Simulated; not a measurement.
# Pr4Se8, PBE: a self-consistent calculation at fixed positions

Program: an electronic-structure code (development build), plane waves with its own PAW datasets. The cell is disordered. It was generated, and needn't be a real material.

## Input

Lengths are in Å, energies in eV and positions fractional. Keys for the starting density, mixing and convergence are left out.

```yaml
crystal:
  lattice:
    - [7.003812, -0.554818, -0.380353]
    - [-1.001365, 7.171558, -0.691017]
    - [1.13929, -0.487714, 6.848756]
  atoms:
    - { symbol: Pr, position: [0.563066, 0.722413, 0.059994] }
    - { symbol: Pr, position: [0.496588, 0.166061, 0.755754] }
    - { symbol: Pr, position: [0.969121, 0.780202, 0.677853] }
    - { symbol: Pr, position: [0.874965, 0.123328, 0.345731] }
    - { symbol: Se, position: [0.188151, 0.861186, 0.270833] }
    - { symbol: Se, position: [0.632927, 0.493808, 0.446076] }
    - { symbol: Se, position: [0.406179, 0.71981, 0.65038] }
    - { symbol: Se, position: [0.983418, 0.225964, 0.788572] }
    - { symbol: Se, position: [0.772084, 0.388504, 0.083231] }
    - { symbol: Se, position: [0.120469, 0.572223, 0.976365] }
    - { symbol: Se, position: [0.256329, 0.363088, 0.52794] }
    - { symbol: Se, position: [0.270989, 0.341174, 0.143941] }
kpoints:
  mp_grid: { grid: [3, 3, 3], shift: [0.5, 0.5, 0.0] }
magnetization:
  spin_polarized: false
scf:
  occupations: { method: fermi_dirac }
  lower_state_search: "off"
hamiltonian:
  pseudopotentials: { kind: paw }
  xc: pbe
basis:
  ecutwfc: 420
```

## Result

- Free energy: -71494.3138 eV per cell, -5957.8595 eV per atom (its zero depends on the PAW datasets)
- Energy extrapolated to zero smearing: -71493.2379 eV per cell
- Valence electrons: 180
- k-points at the start of the run: 14
- Spin: not polarised

Electrons near each atom are the smooth valence density's integral over a sphere (radii in Å: Pr 1.40, Se 1.40). The spheres may overlap, only waves up to 11 Å⁻¹ are summed, and the values aren't ionic charges.

| Atom | Electrons |
|---|---|
| Pr 1 | 10.40 |
| Pr 2 | 10.36 |
| Pr 3 | 10.37 |
| Pr 4 | 10.40 |
| Se 5 | 14.91 |
| Se 6 | 15.00 |
| Se 7 | 15.00 |
| Se 8 | 15.01 |
| Se 9 | 15.05 |
| Se 10 | 15.00 |
| Se 11 | 15.03 |
| Se 12 | 14.98 |

Long-wave Fourier components of the smooth valence density, as the integral over the cell of the density times exp(-iG·r), in electrons:

| h k l | d, Å | Re | Im |
|---|---|---|---|
| 0 1 0 | 7.014 | -34.6 | -11.7 |
| 1 0 0 | 6.858 | 5.78 | -20.7 |
| 0 0 1 | 6.818 | 0.60 | 0.03 |
| 1 -1 0 | 5.458 | 1.76 | 13.6 |
| 0 1 -1 | 5.352 | -7.00 | -7.68 |
| 1 0 1 | 5.040 | 13.6 | 3.60 |
| 1 -1 1 | 4.727 | -41.0 | -4.13 |
| 1 0 -1 | 4.654 | 12.7 | 2.75 |
| 0 1 1 | 4.528 | -10.8 | 1.57 |
| 1 1 0 | 4.490 | 19.5 | -9.50 |
| 1 -1 -1 | 3.910 | -7.62 | 10.6 |
| 1 1 -1 | 3.846 | -9.76 | 12.6 |
| 1 1 1 | 3.660 | -20.1 | -10.7 |
| 0 2 0 | 3.507 | -26.1 | 17.1 |

This state isn't known to be the ground state. Spin polarisation was switched off, and a magnetic state may lie much lower.
